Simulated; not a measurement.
# Br2F6Rb2Sb2Au2HfAl, r2SCAN: a self-consistent calculation at fixed positions

Program: an electronic-structure code (development build), plane waves with its own PAW datasets. The cell is a stack of two films. It was generated, and needn't be a real material.

## Input

Lengths are in Å, energies in eV and positions fractional. Keys for the starting density, mixing and convergence are left out.

```yaml
crystal:
  lattice:
    - [7.691096, -0.047328, -0.140192]
    - [0.27708, -4.395953, 0.009964]
    - [-0.193373, -0.034574, 10.634477]
  atoms:
    - { symbol: Br, position: [0.418597, 0.661656, 0.696241] }
    - { symbol: Br, position: [0.121466, 0.142693, 0.37873] }
    - { symbol: F, position: [0.439837, 0.703499, 0.242581] }
    - { symbol: F, position: [0.710945, 0.635185, 0.075563] }
    - { symbol: Rb, position: [0.552889, 0.154158, 0.416562] }
    - { symbol: Rb, position: [0.971012, 0.682222, 0.655833] }
    - { symbol: Sb, position: [0.288531, 0.782487, 0.121922] }
    - { symbol: Sb, position: [0.903195, 0.538605, 0.187473] }
    - { symbol: F, position: [0.754298, 0.183482, 0.701194] }
    - { symbol: F, position: [0.777721, 0.607305, 0.376071] }
    - { symbol: F, position: [0.360975, 0.171165, 0.105616] }
    - { symbol: F, position: [0.807595, 0.186673, 0.197698] }
    - { symbol: Au, position: [0.052286, 0.240885, 0.891328] }
    - { symbol: Au, position: [0.549927, 0.195068, 0.89895] }
    - { symbol: Hf, position: [0.803479, 0.71775, 0.907702] }
    - { symbol: Al, position: [0.29207, 0.743105, 0.891462] }
kpoints:
  mp_grid: { grid: [3, 4, 2], shift: [0.5, 0.0, 0.0] }
magnetization:
  spin_polarized: false
scf:
  occupations: { method: fermi_dirac }
  lower_state_search: "off"
hamiltonian:
  pseudopotentials: { kind: paw }
  xc: r2scan
basis:
  ecutwfc: 500
```

## Result

- Free energy: -72601.1991 eV per cell, -4537.5749 eV per atom (its zero depends on the PAW datasets)
- Energy extrapolated to zero smearing: -72601.1172 eV per cell
- Valence electrons: 171
- k-points at the start of the run: 14
- Spin: not polarised

Electrons near each atom are the smooth valence density's integral over a sphere (radii in Å: Br 1.40, F 0.96, Rb 1.40, Sb 1.40, Au 1.40, Hf 1.40, Al 1.40). The spheres may overlap, only waves up to 11 Å⁻¹ are summed, and the values aren't ionic charges.

| Atom | Electrons |
|---|---|
| Br 1 | 6.15 |
| Br 2 | 6.08 |
| F 3 | 6.90 |
| F 4 | 6.87 |
| Rb 5 | 7.45 |
| Rb 6 | 7.49 |
| Sb 7 | 14.08 |
| Sb 8 | 13.64 |
| F 9 | 6.66 |
| F 10 | 6.68 |
| F 11 | 6.82 |
| F 12 | 6.86 |
| Au 13 | 17.86 |
| Au 14 | 17.84 |
| Hf 15 | 23.83 |
| Al 16 | 2.16 |

Long-wave Fourier components of the smooth valence density, as its integral over the cell times exp(-iG·r), in electrons:

| h k l | d, Å | Re | Im |
|---|---|---|---|
| 0 0 1 | 10.629 | 55.6 | 0.10 |
| 1 0 0 | 7.669 | 6.01 | 30.0 |
| 1 0 -1 | 6.331 | 13.6 | 3.26 |
| 1 0 1 | 6.113 | -8.23 | 13.5 |
| 0 0 2 | 5.314 | -5.20 | 21.1 |
| 1 0 -2 | 4.445 | 15.9 | -3.27 |
| 0 1 0 | 4.394 | -8.18 | 4.42 |
| 1 0 2 | 4.295 | -25.4 | 3.70 |
| 0 1 1 | 4.071 | 8.60 | 10.7 |
| 0 1 -1 | 4.051 | -12.4 | -3.48 |
| 1 1 0 | 3.932 | -22.8 | -11.4 |
| 2 0 0 | 3.834 | -6.09 | 21.9 |
| 1 -1 0 | 3.704 | -6.14 | -19.7 |
| 1 1 -1 | 3.703 | 2.82 | -2.13 |

This state isn't known to be the ground state.
